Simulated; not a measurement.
# Al4O4Cl4, a composed functional: a self-consistent calculation at fixed positions

Program: an electronic-structure code (development build), plane waves with its own PAW datasets. The cell is strained, with displaced atoms. It was generated, and needn't be a real material.

## Input

Lengths are in Å, energies in eV and positions fractional. Keys for the starting density, mixing and convergence are left out.

```yaml
crystal:
  lattice:
    - [3.781273, 3.821842, -0.054781]
    - [-3.534429, 3.574314, -0.007435]
    - [-0.050157, -0.066094, 7.68649]
  atoms:
    - { symbol: Al, position: [0.243992, 0.293267, 0.052487] }
    - { symbol: Al, position: [0.721271, 0.71861, 0.046953] }
    - { symbol: Al, position: [0.740582, 0.273525, 0.932666] }
    - { symbol: Al, position: [0.23679, 0.761213, 0.917081] }
    - { symbol: O, position: [0.987402, 0.022831, 0.955019] }
    - { symbol: O, position: [0.480183, 0.512573, 0.912644] }
    - { symbol: O, position: [0.517525, 0.065825, 0.073933] }
    - { symbol: O, position: [0.023414, 0.491086, 0.067029] }
    - { symbol: Cl, position: [0.991115, 0.993167, 0.302564] }
    - { symbol: Cl, position: [0.512383, 0.485842, 0.301376] }
    - { symbol: Cl, position: [0.484256, 0.990842, 0.67712] }
    - { symbol: Cl, position: [0.960937, 0.479834, 0.708905] }
kpoints:
  mp_grid: { grid: [4, 4, 3], shift: [0.0, 0.0, 0.0] }
magnetization:
  spin_polarized: false
scf:
  occupations: { method: tetrahedron }
  lower_state_search: "off"
hamiltonian:
  pseudopotentials: { kind: paw }
  xc: { exchange: r2scan, correlation: pbesol }
basis:
  ecutwfc: 500
```

## Result

- Free energy: -8808.6873 eV per cell, -734.0573 eV per atom (its zero depends on the PAW datasets)
- Valence electrons: 64
- k-points at the start of the run: 26
- Spin: not polarised

Electrons near each atom are the smooth valence density's integral over a sphere (radii in Å: Al 1.40, O 0.95, Cl 1.28). The spheres may overlap, only waves up to 11 Å⁻¹ are summed, and the values aren't ionic charges.

| Atom | Electrons |
|---|---|
| Al 1 | 4.05 |
| Al 2 | 2.36 |
| Al 3 | 3.19 |
| Al 4 | 2.68 |
| O 5 | 5.86 |
| O 6 | 5.92 |
| O 7 | 5.79 |
| O 8 | 5.96 |
| Cl 9 | 6.23 |
| Cl 10 | 6.21 |
| Cl 11 | 6.20 |
| Cl 12 | 6.26 |

Long-wave Fourier components of the smooth valence density, as its integral over the cell times exp(-iG·r), in electrons:

| h k l | d, Å | Re | Im |
|---|---|---|---|
| 0 0 1 | 7.685 | 20.1 | -0.11 |
| 1 0 0 | 5.375 | -0.20 | 1.10 |
| 0 1 0 | 5.026 | -0.94 | -3.54 |
| 1 0 -1 | 4.449 | 1.38 | 0.24 |
| 1 0 1 | 4.362 | 1.58 | -1.47 |
| 0 1 -1 | 4.212 | -0.48 | -1.09 |
| 0 1 1 | 4.201 | -2.56 | -4.10 |
| 0 0 2 | 3.843 | 0.96 | -0.46 |
| 1 1 0 | 3.691 | 1.14 | 0.88 |
| 1 -1 0 | 3.651 | 0.10 | 0.26 |
| 1 1 -1 | 3.349 | -3.02 | 9.39 |
| 1 -1 -1 | 3.314 | 1.19 | 9.84 |
| 1 1 1 | 3.306 | 4.37 | -3.51 |
| 1 -1 1 | 3.283 | -0.55 | -6.02 |

This state isn't known to be the ground state.
